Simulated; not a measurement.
# Zn6Sc2N8, PBEsol: a self-consistent calculation at fixed positions

Program: an electronic-structure code (development build), plane waves with its own PAW datasets. The cell is a known structure type with other elements put in, at an estimated volume. It was generated, and needn't be a real material.

## Input

Lengths are in Å, energies in eV and positions fractional. Keys for the starting density, mixing and convergence are left out.

```yaml
crystal:
  lattice:
    - [6.633643, 0.0, 0.0]
    - [0.0, 5.746321, 0.0]
    - [0.0, 0.0, 5.380148]
  atoms:
    - { symbol: Zn, position: [0.2512, 0.8455, 0.6592] }
    - { symbol: Zn, position: [0.2488, 0.1545, 0.1592] }
    - { symbol: Zn, position: [0.7488, 0.8455, 0.6592] }
    - { symbol: Zn, position: [0.7512, 0.1545, 0.1592] }
    - { symbol: Zn, position: [0.0, 0.3205, 0.6775] }
    - { symbol: Zn, position: [0.5, 0.6795, 0.1775] }
    - { symbol: Sc, position: [0.0, 0.674, 0.16] }
    - { symbol: Sc, position: [0.5, 0.326, 0.66] }
    - { symbol: "N", position: [0.752, 0.842, 0.025] }
    - { symbol: "N", position: [0.748, 0.158, 0.525] }
    - { symbol: "N", position: [0.248, 0.842, 0.025] }
    - { symbol: "N", position: [0.252, 0.158, 0.525] }
    - { symbol: "N", position: [0.0, 0.295, 0.104] }
    - { symbol: "N", position: [0.5, 0.705, 0.604] }
    - { symbol: "N", position: [0.0, 0.68, 0.59] }
    - { symbol: "N", position: [0.5, 0.32, 0.09] }
kpoints:
  mp_grid: { grid: [3, 3, 4], shift: [0.0, 0.5, 0.0] }
magnetization:
  spin_polarized: false
scf:
  occupations: { method: gaussian, width: 0.2458 }
  lower_state_search: "off"
hamiltonian:
  pseudopotentials: { kind: paw }
  xc: pbesol
basis:
  ecutwfc: 420
```

## Result

- Free energy: -26933.8067 eV per cell, -1683.3629 eV per atom (its zero depends on the PAW datasets)
- Energy extrapolated to zero smearing: -26933.5703 eV per cell
- Valence electrons: 134
- k-points at the start of the run: 12
- Spin: not polarised

Electrons near each atom are the smooth valence density's integral over a sphere (radii in Å: Zn 1.40, Sc 1.40, N 1.02). The spheres may overlap, only waves up to 11 Å⁻¹ are summed, and the values aren't ionic charges.

| Atom | Electrons |
|---|---|
| Zn 1 | 12.24 |
| Zn 2 | 12.24 |
| Zn 3 | 12.24 |
| Zn 4 | 12.24 |
| Zn 5 | 11.39 |
| Zn 6 | 11.39 |
| Sc 7 | 9.89 |
| Sc 8 | 9.89 |
| N 9 | 4.81 |
| N 10 | 4.81 |
| N 11 | 4.81 |
| N 12 | 4.81 |
| N 13 | 4.79 |
| N 14 | 4.79 |
| N 15 | 4.72 |
| N 16 | 4.72 |

Long-wave Fourier components of the smooth valence density, as its integral over the cell times exp(-iG·r), in electrons:

| h k l | d, Å | Re | Im |
|---|---|---|---|
| 0 1 0 | 5.746 | 10.1 | 0.00 |
| 1 1 0 | 4.343 | 0.00 | -4.00 |
| 1 -1 0 | 4.343 | 0.00 | 4.00 |
| 1 0 1 | 4.179 | -0.12 | 3.23 |
| 1 0 -1 | 4.179 | -0.12 | -3.23 |
| 0 1 1 | 3.927 | -6.05 | -0.93 |
| 0 1 -1 | 3.927 | 6.05 | -0.93 |
| 1 1 1 | 3.380 | 1.19 | -2.03 |
| 1 1 -1 | 3.380 | 1.19 | 2.03 |
| 1 -1 1 | 3.380 | 1.19 | -2.03 |
| 1 -1 -1 | 3.380 | 1.19 | 2.03 |
| 2 0 0 | 3.317 | -3.88 | 0.00 |
| 0 2 0 | 2.873 | -44.3 | 0.00 |
| 2 1 0 | 2.873 | -42.9 | 0.00 |

This state isn't known to be the ground state.
